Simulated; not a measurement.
# Sc4Co2B6, a composed functional: a self-consistent calculation at fixed positions

Program: an electronic-structure code (development build), plane waves with its own PAW datasets. The cell is a known structure type with other elements put in, at an estimated volume. It was generated, and needn't be a real material.

## Input

Lengths are in Å, energies in eV and positions fractional. Keys for the starting density, mixing and convergence are left out.

```yaml
crystal:
  lattice:
    - [6.7487, 0.0, 0.0]
    - [-3.37435, 5.844546, 0.0]
    - [0.0, 0.0, 3.4951]
  atoms:
    - { symbol: Sc, position: [0.0, 0.0, 0.0] }
    - { symbol: Sc, position: [0.5, 0.0, 0.0] }
    - { symbol: Sc, position: [0.5, 0.5, 0.0] }
    - { symbol: Sc, position: [0.0, 0.5, 0.0] }
    - { symbol: Co, position: [0.3333, 0.6667, 0.5] }
    - { symbol: Co, position: [0.6666, 0.3333, 0.5] }
    - { symbol: B, position: [0.1702, 0.3403, 0.5] }
    - { symbol: B, position: [0.8299, 0.1702, 0.5] }
    - { symbol: B, position: [0.6597, 0.8299, 0.5] }
    - { symbol: B, position: [0.8298, 0.6597, 0.5] }
    - { symbol: B, position: [0.1701, 0.8298, 0.5] }
    - { symbol: B, position: [0.3403, 0.1701, 0.5] }
kpoints:
  mp_grid: { grid: [3, 3, 5], shift: [0.0, 0.0, 0.0] }
magnetization:
  spin_polarized: false
scf:
  occupations: { method: gaussian, width: 0.0695 }
  lower_state_search: "off"
hamiltonian:
  pseudopotentials: { kind: paw }
  xc: { exchange: r2scan, correlation: pbesol }
basis:
  ecutwfc: 500
```

## Result

- Free energy: -19795.9387 eV per cell, -1649.6616 eV per atom (its zero depends on the PAW datasets)
- Energy extrapolated to zero smearing: -19795.9313 eV per cell
- Valence electrons: 96
- k-points at the start of the run: 15
- Spin: not polarised

Electrons near each atom are the smooth valence density's integral over a sphere (radii in Å: Sc 1.40, Co 1.39, B 1.15). The spheres may overlap, only waves up to 11 Å⁻¹ are summed, and the values aren't ionic charges.

| Atom | Electrons |
|---|---|
| Sc 1 | 9.63 |
| Sc 2 | 9.80 |
| Sc 3 | 9.80 |
| Sc 4 | 9.80 |
| Co 5 | 17.73 |
| Co 6 | 17.73 |
| B 7 | 3.01 |
| B 8 | 3.01 |
| B 9 | 3.01 |
| B 10 | 3.01 |
| B 11 | 3.01 |
| B 12 | 3.01 |

Long-wave Fourier components of the smooth valence density, as its integral over the cell times exp(-iG·r), in electrons:

| h k l | d, Å | Re | Im |
|---|---|---|---|
| 0 1 0 | 5.845 | -13.6 | 0.00 |
| 1 0 0 | 5.845 | -13.6 | 0.00 |
| 1 -1 0 | 5.845 | -13.6 | 0.00 |
| 0 0 1 | 3.495 | -9.10 | 0.00 |
| 1 1 0 | 3.374 | 23.4 | 0.01 |
| 1 -2 0 | 3.374 | 23.4 | 0.01 |
| 2 -1 0 | 3.374 | 23.4 | 0.02 |
| 0 1 1 | 3.000 | 11.5 | 0.00 |
| 0 1 -1 | 3.000 | 11.5 | 0.00 |
| 1 0 1 | 3.000 | 11.5 | 0.00 |
| 1 0 -1 | 3.000 | 11.5 | 0.00 |
| 1 -1 1 | 3.000 | 11.5 | 0.00 |
| 1 -1 -1 | 3.000 | 11.5 | 0.00 |
| 0 2 0 | 2.922 | 8.12 | 0.00 |

This state isn't known to be the ground state.
